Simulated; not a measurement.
# H6Y3Tm3Hg3, PBE: a self-consistent calculation at fixed positions

Program: an electronic-structure code (development build), plane waves with its own PAW datasets. The cell is a stack of two films. It was generated, and needn't be a real material.

## Input

Lengths are in Å, energies in eV and positions fractional. Keys for the starting density, mixing and convergence are left out.

```yaml
crystal:
  lattice:
    - [3.793723, -0.066722, 0.025239]
    - [0.066722, -3.643286, -0.040842]
    - [0.132192, 0.213915, 19.367487]
  atoms:
    - { symbol: H, position: [0.583498, 0.688502, 0.089979] }
    - { symbol: H, position: [0.193048, 0.284722, 0.239889] }
    - { symbol: H, position: [0.667057, 0.679062, 0.375539] }
    - { symbol: H, position: [0.140058, 0.117742, 0.107316] }
    - { symbol: H, position: [0.689537, 0.735881, 0.235703] }
    - { symbol: H, position: [0.089172, 0.247669, 0.375104] }
    - { symbol: "Y", position: [0.596054, 0.235449, 0.03121] }
    - { symbol: "Y", position: [0.125036, 0.743251, 0.172734] }
    - { symbol: "Y", position: [0.623745, 0.269724, 0.298637] }
    - { symbol: Tm, position: [0.872431, 0.535509, 0.470514] }
    - { symbol: Tm, position: [0.892695, 0.542711, 0.667245] }
    - { symbol: Tm, position: [0.001008, 0.507194, 0.835238] }
    - { symbol: Hg, position: [0.382766, 0.045857, 0.562129] }
    - { symbol: Hg, position: [0.354878, 0.987406, 0.749667] }
    - { symbol: Hg, position: [0.363133, 0.017061, 0.930018] }
kpoints:
  mp_grid: { grid: [5, 5, 1], shift: [0.0, 0.0, 0.0] }
magnetization:
  spin_polarized: false
scf:
  occupations: { method: fermi_dirac }
  lower_state_search: "off"
hamiltonian:
  pseudopotentials: { kind: paw }
  xc: pbe
basis:
  ecutwfc: 420
```

## Result

- Free energy: -91819.9439 eV per cell, -6121.3296 eV per atom (its zero depends on the PAW datasets)
- Energy extrapolated to zero smearing: -91819.3484 eV per cell
- Valence electrons: 168
- k-points at the start of the run: 13
- Spin: not polarised

Electrons near each atom are the smooth valence density's integral over a sphere (radii in Å: H 0.66, Y 1.40, Tm 1.40, Hg 1.40). The spheres may overlap, only waves up to 11 Å⁻¹ are summed, and the values aren't ionic charges.

| Atom | Electrons |
|---|---|
| H 1 | 0.69 |
| H 2 | 0.71 |
| H 3 | 0.68 |
| H 4 | 0.70 |
| H 5 | 0.71 |
| H 6 | 0.64 |
| Y 7 | 9.17 |
| Y 8 | 8.95 |
| Y 9 | 8.90 |
| Tm 10 | 20.86 |
| Tm 11 | 20.90 |
| Tm 12 | 20.99 |
| Hg 13 | 18.66 |
| Hg 14 | 18.79 |
| Hg 15 | 18.88 |

Long-wave Fourier components of the smooth valence density, as its integral over the cell times exp(-iG·r), in electrons:

| h k l | d, Å | Re | Im |
|---|---|---|---|
| 0 0 1 | 19.363 | -9.78 | 44.4 |
| 0 0 2 | 9.681 | -0.47 | 2.92 |
| 0 0 3 | 6.454 | -13.9 | 5.71 |
| 0 0 4 | 4.841 | 11.8 | 7.35 |
| 0 0 5 | 3.873 | -13.6 | -5.74 |
| 1 0 0 | 3.792 | 8.95 | -5.35 |
| 1 0 1 | 3.731 | 3.30 | -10.1 |
| 1 0 -1 | 3.711 | -24.5 | -28.0 |
| 0 1 0 | 3.641 | -9.49 | -1.43 |
| 0 1 -1 | 3.593 | 21.8 | -4.76 |
| 0 1 1 | 3.563 | 12.8 | -4.01 |
| 1 0 2 | 3.547 | -11.3 | 10.4 |
| 1 0 -2 | 3.514 | -13.4 | 1.42 |
| 0 1 -2 | 3.433 | 0.43 | -1.16 |

This state isn't known to be the ground state.
